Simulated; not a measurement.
# Se3Nb2Na2, r2SCAN with spin-orbit coupling: a self-consistent calculation at fixed positions

Program: an electronic-structure code (development build), plane waves with its own PAW datasets. The cell is a crystal's, with a point defect. It was generated, and needn't be a real material.

## Input

Lengths are in Å, energies in eV and positions fractional. Keys for the starting density, mixing and convergence are left out.

```yaml
crystal:
  lattice:
    - [1.700378, 2.94766, -0.000222]
    - [-1.708227, 2.952192, -0.001217]
    - [0.004399, -0.003673, 15.141889]
  atoms:
    - { symbol: Se, position: [0.258743, 0.372644, 0.148007] }
    - { symbol: Se, position: [0.697926, 0.613021, 0.663425] }
    - { symbol: Se, position: [0.347755, 0.2593, 0.378233] }
    - { symbol: Nb, position: [0.964875, 0.077811, 0.261688], spin: 1, spin_axis: [0.00029, -0.00024, 1.0] }
    - { symbol: Nb, position: [0.022889, 0.103019, 0.773411], spin: 1, spin_axis: [0.00029, -0.00024, 1.0] }
    - { symbol: Na, position: [0.903804, 0.046973, 0.008153] }
    - { symbol: Na, position: [0.013932, 0.06772, 0.531096] }
kpoints:
  mp_grid: { grid: [6, 6, 2], shift: [0.5, 0.0, 0.0] }
magnetization:
  noncollinear: true
  spin_orbit: true
scf:
  occupations: { method: fermi_dirac }
hamiltonian:
  pseudopotentials: { kind: paw_fr }
  xc: r2scan
basis:
  ecutwfc: 500
```

## Result

- Free energy: -28521.5654 eV per cell, -4074.5093 eV per atom (its zero depends on the PAW datasets)
- Energy extrapolated to zero smearing: -28521.5294 eV per cell
- Valence electrons: 92
- k-points at the start of the run: 72
- Spin: spinor wavefunctions, with every site's spin moment under 0.01 μB

Electrons near each atom are the smooth valence density's integral over a sphere (radii in Å: Se 1.40, Nb 1.40, Na 1.40). The spheres may overlap, only waves up to 11 Å⁻¹ are summed, and the values aren't ionic charges.

| Atom | Electrons |
|---|---|
| Se 1 | 15.30 |
| Se 2 | 15.42 |
| Se 3 | 15.26 |
| Nb 4 | 11.39 |
| Nb 5 | 11.24 |
| Na 6 | 8.26 |
| Na 7 | 8.39 |

Long-wave Fourier components of the smooth valence density, as its integral over the cell times exp(-iG·r), in electrons:

| h k l | d, Å | Re | Im |
|---|---|---|---|
| 0 0 1 | 15.142 | -8.99 | -8.88 |
| 0 0 2 | 7.571 | -17.1 | -11.6 |
| 0 0 3 | 5.047 | 8.99 | -10.4 |
| 0 0 4 | 3.785 | -2.88 | 4.41 |
| 0 0 5 | 3.028 | 8.10 | 10.4 |
| 0 1 0 | 2.955 | 6.97 | -23.2 |
| 1 1 0 | 2.950 | 3.13 | -2.98 |
| 1 0 0 | 2.948 | 14.6 | -5.69 |
| 0 1 -1 | 2.901 | 19.1 | 0.37 |
| 0 1 1 | 2.900 | -17.4 | -0.51 |
| 1 1 -1 | 2.896 | -18.3 | 2.54 |
| 1 1 1 | 2.895 | 27.4 | 17.0 |
| 1 0 1 | 2.894 | -15.3 | 1.45 |
| 1 0 -1 | 2.894 | 25.8 | -4.01 |

This state isn't known to be the ground state.
